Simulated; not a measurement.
# Cu2GeZnCl4, PBEsol: a self-consistent calculation at fixed positions

Program: an electronic-structure code (development build), plane waves with its own PAW datasets. The cell is a known structure type with other elements put in, at an estimated volume. It was generated, and needn't be a real material.

## Input

Lengths are in Å, energies in eV and positions fractional. Keys for the starting density, mixing and convergence are left out.

```yaml
crystal:
  lattice:
    - [0.0, 5.73477, 0.0]
    - [5.73477, 0.0, 0.0]
    - [2.867385, 2.867385, -5.645239]
  atoms:
    - { symbol: Cu, position: [0.25, 0.75, 0.5] }
    - { symbol: Cu, position: [0.75, 0.25, 0.5] }
    - { symbol: Ge, position: [0.5, 0.5, 0.0] }
    - { symbol: Zn, position: [0.0, 0.0, 0.0] }
    - { symbol: Cl, position: [0.3794, 0.3794, 0.7526] }
    - { symbol: Cl, position: [0.6206, 0.132, 0.2474] }
    - { symbol: Cl, position: [0.868, 0.868, 0.7526] }
    - { symbol: Cl, position: [0.132, 0.6206, 0.2474] }
kpoints:
  mp_grid: { grid: [4, 4, 3], shift: [0.0, 0.0, 0.5] }
magnetization:
  spin_polarized: false
scf:
  occupations: { method: methfessel_paxton, width: 0.0113 }
  lower_state_search: "off"
hamiltonian:
  pseudopotentials: { kind: paw }
  xc: pbesol
basis:
  ecutwfc: 420
```

## Result

- Free energy: -24954.6693 eV per cell, -3119.3337 eV per atom (its zero depends on the PAW datasets)
- Energy extrapolated to zero smearing: -24954.6693 eV per cell
- Valence electrons: 92
- k-points at the start of the run: 17
- Spin: not polarised

Electrons near each atom are the smooth valence density's integral over a sphere (radii in Å: Cu 1.40, Ge 1.40, Zn 1.40, Cl 1.28). The spheres may overlap, only waves up to 11 Å⁻¹ are summed, and the values aren't ionic charges.

| Atom | Electrons |
|---|---|
| Cu 1 | 18.20 |
| Cu 2 | 18.20 |
| Ge 3 | 12.75 |
| Zn 4 | 11.12 |
| Cl 5 | 6.25 |
| Cl 6 | 6.25 |
| Cl 7 | 6.25 |
| Cl 8 | 6.25 |

Long-wave Fourier components of the smooth valence density, as its integral over the cell times exp(-iG·r), in electrons:

| h k l | d, Å | Re | Im |
|---|---|---|---|
| 0 0 1 | 5.645 | -11.7 | 0.00 |
| 0 1 0 | 5.113 | -2.06 | 0.00 |
| 0 1 1 | 5.113 | -2.06 | 0.00 |
| 1 0 0 | 5.113 | -2.06 | 0.00 |
| 1 0 1 | 5.113 | -2.06 | 0.00 |
| 1 1 1 | 4.055 | -11.6 | 0.00 |
| 1 -1 0 | 4.055 | -11.6 | 0.00 |
| 1 1 0 | 3.293 | 49.1 | 15.6 |
| 1 1 2 | 3.293 | 49.1 | -15.6 |
| 1 -1 1 | 3.293 | 49.1 | 15.6 |
| 1 -1 -1 | 3.293 | 49.1 | -15.6 |
| 0 1 2 | 3.146 | -0.81 | 0.00 |
| 0 1 -1 | 3.146 | -0.81 | 0.00 |
| 1 0 2 | 3.146 | -0.81 | 0.00 |

This state isn't known to be the ground state.
